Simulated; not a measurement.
# Mo2C2O6, a composed functional: a self-consistent calculation at fixed positions

Program: an electronic-structure code (development build), plane waves with its own PAW datasets. The cell is a known structure type with other elements put in, at an estimated volume. It was generated, and needn't be a real material.

## Input

Lengths are in Å, energies in eV and positions fractional. Keys for the starting density, mixing and convergence are left out.

```yaml
crystal:
  lattice:
    - [2.433159, 4.214352, 0.0]
    - [-2.433159, 4.214352, 0.0]
    - [0.0, -2.809568, 5.332144]
  atoms:
    - { symbol: Mo, position: [0.0, 0.0, 0.0] }
    - { symbol: Mo, position: [0.5, 0.5, 0.5] }
    - { symbol: C, position: [0.25, 0.25, 0.75] }
    - { symbol: C, position: [0.75, 0.75, 0.25] }
    - { symbol: O, position: [0.5245, 0.9755, 0.75] }
    - { symbol: O, position: [0.25, 0.5245, 0.75] }
    - { symbol: O, position: [0.9755, 0.25, 0.75] }
    - { symbol: O, position: [0.4755, 0.0245, 0.25] }
    - { symbol: O, position: [0.75, 0.4755, 0.25] }
    - { symbol: O, position: [0.0245, 0.75, 0.25] }
kpoints:
  mp_grid: { grid: [3, 3, 2], shift: [0, 0, 0] }
magnetization:
  spin_polarized: false
scf:
  occupations: { method: fermi_dirac }
hamiltonian:
  pseudopotentials: { kind: paw }
  xc:
    exchange: pbe
    correlation: pbe
    exx: { coeff: 0.47, omega: 0.137 }
basis:
  ecutwfc: 420
```

## Result

The hybrid ran on the mesh above. Its free energy and density were then corrected to a 5×5×4 mesh, by adding the change that a PBE run showed between the two meshes.

- Free energy: -13817.3999 eV per cell, -1381.7400 eV per atom (its zero depends on the PAW datasets)
- Valence electrons: 72
- k-points at the start of the run: 8
- Spin: not polarised

Electrons near each atom are the smooth valence density's integral over a sphere (radii in Å: Mo 1.40, C 1.06, O 0.95). The spheres may overlap, only waves up to 11 Å⁻¹ are summed, and the values aren't ionic charges.

| Atom | Electrons |
|---|---|
| Mo 1 | 12.46 |
| Mo 2 | 12.46 |
| C 3 | 5.34 |
| C 4 | 5.34 |
| O 5 | 5.96 |
| O 6 | 5.96 |
| O 7 | 5.96 |
| O 8 | 5.96 |
| O 9 | 5.96 |
| O 10 | 5.96 |

Long-wave Fourier components of the smooth valence density, as its integral over the cell times exp(-iG·r), in electrons:

| h k l | d, Å | Re | Im |
|---|---|---|---|
| 1 1 0 | 3.728 | 6.84 | 0.00 |
| 0 1 -1 | 3.728 | 6.84 | 0.00 |
| 1 0 -1 | 3.728 | 6.84 | 0.00 |
| 0 1 1 | 2.901 | 24.9 | 0.00 |
| 1 0 1 | 2.901 | 24.9 | 0.00 |
| 1 1 -2 | 2.901 | 24.9 | 0.00 |
| 0 0 2 | 2.666 | -14.1 | 0.00 |
| 1 2 -1 | 2.433 | 4.95 | 0.00 |
| 2 1 -1 | 2.433 | 4.95 | 0.00 |
| 1 -1 0 | 2.433 | 4.95 | 0.00 |
| 1 2 0 | 2.214 | -15.5 | 0.00 |
| 1 2 -2 | 2.214 | 15.5 | 0.00 |
| 2 1 0 | 2.214 | 15.5 | 0.00 |
| 2 1 -2 | 2.214 | -15.5 | 0.00 |

This state isn't known to be the ground state.
